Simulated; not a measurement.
# B2N3Ce3Ir2, r2SCAN: a self-consistent calculation at fixed positions

Program: an electronic-structure code (development build), plane waves with its own PAW datasets. The cell is a known structure type with other elements put in, at an estimated volume. It was generated, and needn't be a real material.

## Input

Lengths are in Å, energies in eV and positions fractional. Keys for the starting density, mixing and convergence are left out.

```yaml
crystal:
  lattice:
    - [0.0, 3.64659, 0.0]
    - [3.64659, 0.0, 0.0]
    - [1.823295, 1.823295, -10.325234]
  atoms:
    - { symbol: B, position: [0.19767, 0.19767, 0.60466] }
    - { symbol: B, position: [0.80233, 0.80233, 0.39534] }
    - { symbol: "N", position: [0.11431, 0.11431, 0.77138] }
    - { symbol: "N", position: [0.88569, 0.88569, 0.22862] }
    - { symbol: Ce, position: [0.37306, 0.37306, 0.25388] }
    - { symbol: Ce, position: [0.62694, 0.62694, 0.74612] }
    - { symbol: "N", position: [0.5, 0.5, 0.0] }
    - { symbol: Ce, position: [0.0, 0.0, 0.0] }
    - { symbol: Ir, position: [0.25, 0.75, 0.5] }
    - { symbol: Ir, position: [0.75, 0.25, 0.5] }
kpoints:
  mp_grid: { grid: [5, 5, 2], shift: [0.5, 0.5, 0.0] }
magnetization:
  spin_polarized: false
scf:
  occupations: { method: fermi_dirac, width: 0.0548 }
  lower_state_search: standard
hamiltonian:
  pseudopotentials: { kind: paw }
  xc: r2scan
basis:
  ecutwfc: 500
```

## Result

- Free energy: -45146.2046 eV per cell, -4514.6205 eV per atom (its zero depends on the PAW datasets)
- Energy extrapolated to zero smearing: -45146.1345 eV per cell
- Valence electrons: 91
- k-points at the start of the run: 18
- Spin: not polarised

Electrons near each atom are the smooth valence density's integral over a sphere (radii in Å: B 1.15, N 1.02, Ce 1.40, Ir 1.40). The spheres may overlap, only waves up to 11 Å⁻¹ are summed, and the values aren't ionic charges.

| Atom | Electrons |
|---|---|
| B 1 | 3.49 |
| B 2 | 3.49 |
| N 3 | 4.90 |
| N 4 | 4.90 |
| Ce 5 | 9.36 |
| Ce 6 | 9.36 |
| N 7 | 4.76 |
| Ce 8 | 9.39 |
| Ir 9 | 16.83 |
| Ir 10 | 16.83 |

Long-wave Fourier components of the smooth valence density, as its integral over the cell times exp(-iG·r), in electrons:

| h k l | d, Å | Re | Im |
|---|---|---|---|
| 0 0 1 | 10.325 | -20.3 | 0.00 |
| 0 0 2 | 5.163 | 16.9 | 0.00 |
| 0 1 0 | 3.591 | 0.68 | 0.00 |
| 0 1 1 | 3.591 | 0.68 | 0.00 |
| 1 0 0 | 3.591 | 0.68 | 0.00 |
| 1 0 1 | 3.591 | 0.68 | 0.00 |
| 0 0 3 | 3.442 | -14.0 | 0.00 |
| 0 1 2 | 3.222 | 2.42 | 0.00 |
| 0 1 -1 | 3.222 | 2.42 | 0.00 |
| 1 0 2 | 3.222 | 2.42 | 0.00 |
| 1 0 -1 | 3.222 | 2.42 | 0.00 |
| 0 1 3 | 2.734 | 2.13 | 0.00 |
| 0 1 -2 | 2.734 | 2.13 | 0.00 |
| 1 0 3 | 2.734 | 2.13 | 0.00 |

This state isn't known to be the ground state.
